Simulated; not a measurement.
# Br8Ag4Pd2, r2SCAN: a self-consistent calculation at fixed positions

Program: an electronic-structure code (development build), plane waves with its own PAW datasets. The cell is a crystal's, with a point defect. It was generated, and needn't be a real material.

## Input

Lengths are in Å, energies in eV and positions fractional. Keys for the starting density, mixing and convergence are left out.

```yaml
crystal:
  lattice:
    - [5.260205, 4.274423, -0.077356]
    - [5.06665, -4.031896, -0.071861]
    - [0.119486, 0.005513, -8.509474]
  atoms:
    - { symbol: Br, position: [0.733775, 0.765307, 0.011679] }
    - { symbol: Br, position: [0.747273, 0.753333, 0.505761] }
    - { symbol: Br, position: [0.196228, 0.281507, 0.033451] }
    - { symbol: Ag, position: [0.287182, 0.228109, 0.514944] }
    - { symbol: Pd, position: [0.959269, 0.98356, 0.010847] }
    - { symbol: Pd, position: [0.511642, 0.482424, 0.476882] }
    - { symbol: Ag, position: [0.979244, 0.544858, 0.746127] }
    - { symbol: Ag, position: [0.520817, 0.976065, 0.216928] }
    - { symbol: Br, position: [0.048776, 0.497793, 0.263388] }
    - { symbol: Ag, position: [0.472808, 0.023754, 0.784164] }
    - { symbol: Br, position: [0.770438, 0.16711, 0.8575] }
    - { symbol: Br, position: [0.712115, 0.327891, 0.276813] }
    - { symbol: Br, position: [0.18812, 0.805212, 0.204904] }
    - { symbol: Br, position: [0.290366, 0.640738, 0.723016] }
kpoints:
  mp_grid: { grid: [3, 3, 2], shift: [0.5, 0.0, 0.5] }
magnetization:
  spin_polarized: false
scf:
  occupations: { method: methfessel_paxton, width: 0.0232 }
  lower_state_search: "off"
hamiltonian:
  pseudopotentials: { kind: paw }
  xc: r2scan
total_charge: -1
basis:
  ecutwfc: 500
```

## Result

- Free energy: -66719.8376 eV per cell, -4765.7027 eV per atom (its zero depends on the PAW datasets)
- Energy extrapolated to zero smearing: -66719.8372 eV per cell
- Valence electrons: 169
- k-points at the start of the run: 9
- Spin: not polarised

Electrons near each atom are the smooth valence density's integral over a sphere (radii in Å: Br 1.40, Ag 1.40, Pd 1.40). The spheres may overlap, only waves up to 11 Å⁻¹ are summed, and the values aren't ionic charges.

| Atom | Electrons |
|---|---|
| Br 1 | 6.35 |
| Br 2 | 6.12 |
| Br 3 | 6.13 |
| Ag 4 | 18.00 |
| Pd 5 | 17.88 |
| Pd 6 | 17.42 |
| Ag 7 | 18.04 |
| Ag 8 | 17.98 |
| Br 9 | 6.24 |
| Ag 10 | 17.98 |
| Br 11 | 6.77 |
| Br 12 | 6.27 |
| Br 13 | 6.26 |
| Br 14 | 6.23 |

Long-wave Fourier components of the smooth valence density, as its integral over the cell times exp(-iG·r), in electrons:

| h k l | d, Å | Re | Im |
|---|---|---|---|
| 0 0 1 | 8.507 | -1.62 | 7.08 |
| 1 0 0 | 6.619 | -14.8 | -5.09 |
| 0 1 0 | 6.324 | 12.0 | -6.84 |
| 1 0 1 | 5.271 | 32.6 | 26.0 |
| 1 0 -1 | 5.178 | 25.2 | 4.96 |
| 1 1 0 | 5.158 | -36.0 | 13.3 |
| 0 1 1 | 5.117 | 38.3 | 3.32 |
| 0 1 -1 | 5.034 | 37.4 | 22.1 |
| 1 1 1 | 4.467 | 1.67 | -12.7 |
| 1 1 -1 | 4.356 | 11.9 | 18.5 |
| 0 0 2 | 4.253 | -4.77 | -1.27 |
| 1 -1 0 | 4.150 | -4.98 | -7.63 |
| 1 -1 1 | 3.730 | -11.1 | 1.99 |
| 1 -1 -1 | 3.729 | -23.0 | 23.6 |

This state isn't known to be the ground state.
